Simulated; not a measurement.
# Cd4Sb6I2, a composed functional: a self-consistent calculation at fixed positions

Program: an electronic-structure code (development build), plane waves with its own PAW datasets. The cell is a known structure type with other elements put in, then strained and with its atoms displaced. It was generated, and needn't be a real material.

## Input

Lengths are in Å, energies in eV and positions fractional. Keys for the starting density, mixing and convergence are left out.

```yaml
crystal:
  lattice:
    - [4.483556, 4.90532, 0.126741]
    - [4.338172, -4.776928, 0.115033]
    - [1.151873, 0.010636, -7.517636]
  atoms:
    - { symbol: Cd, position: [0.132638, 0.869005, 0.019348] }
    - { symbol: Cd, position: [0.864535, 0.149235, 0.492075] }
    - { symbol: Cd, position: [0.665619, 0.327329, 0.975738] }
    - { symbol: Cd, position: [0.376464, 0.653787, 0.414011] }
    - { symbol: Sb, position: [0.186673, 0.094518, 0.665031] }
    - { symbol: Sb, position: [0.108921, 0.199304, 0.165155] }
    - { symbol: Sb, position: [0.006822, 0.459469, 0.961698] }
    - { symbol: Sb, position: [0.41225, 0.022518, 0.45351] }
    - { symbol: Sb, position: [0.41677, 0.353846, 0.253773] }
    - { symbol: Sb, position: [0.348581, 0.440438, 0.752588] }
    - { symbol: I, position: [0.608459, 0.866697, 0.965867] }
    - { symbol: I, position: [0.876267, 0.602015, 0.450465] }
kpoints:
  mp_grid: { grid: [3, 3, 3], shift: [0.5, 0.5, 0.0] }
magnetization:
  spin_polarized: false
scf:
  occupations: { method: fermi_dirac }
  lower_state_search: "off"
hamiltonian:
  pseudopotentials: { kind: paw }
  xc: { exchange: rpw86, correlation: none }
basis:
  ecutwfc: 420
```

## Result

- Free energy: -86646.4080 eV per cell, -7220.5340 eV per atom (its zero depends on the PAW datasets)
- Energy extrapolated to zero smearing: -86646.4055 eV per cell
- Valence electrons: 204
- k-points at the start of the run: 14
- Spin: not polarised

Electrons near each atom are the smooth valence density's integral over a sphere (radii in Å: Cd 1.40, Sb 1.40, I 1.40). The spheres may overlap, only waves up to 11 Å⁻¹ are summed, and the values aren't ionic charges.

| Atom | Electrons |
|---|---|
| Cd 1 | 18.87 |
| Cd 2 | 18.80 |
| Cd 3 | 19.06 |
| Cd 4 | 19.12 |
| Sb 5 | 13.76 |
| Sb 6 | 13.80 |
| Sb 7 | 13.67 |
| Sb 8 | 13.83 |
| Sb 9 | 13.78 |
| Sb 10 | 13.37 |
| I 11 | 15.13 |
| I 12 | 15.14 |

Long-wave Fourier components of the smooth valence density, as its integral over the cell times exp(-iG·r), in electrons:

| h k l | d, Å | Re | Im |
|---|---|---|---|
| 0 0 1 | 7.546 | 2.73 | -11.9 |
| 1 0 0 | 6.590 | -0.68 | -21.9 |
| 0 1 0 | 6.399 | -2.53 | -22.3 |
| 1 0 1 | 5.209 | 3.27 | 9.03 |
| 0 1 1 | 5.117 | -2.86 | 0.29 |
| 1 -1 0 | 4.840 | 0.85 | -0.23 |
| 1 0 -1 | 4.750 | 9.02 | 3.00 |
| 0 1 -1 | 4.674 | -6.01 | -4.53 |
| 1 1 0 | 4.377 | 15.2 | -14.1 |
| 1 -1 -1 | 4.076 | -4.53 | -17.6 |
| 1 -1 1 | 4.072 | -5.06 | -17.9 |
| 1 1 1 | 4.008 | -1.55 | 2.27 |
| 0 0 2 | 3.773 | 59.3 | 20.9 |
| 1 1 -1 | 3.597 | 2.10 | 9.76 |

This state isn't known to be the ground state.
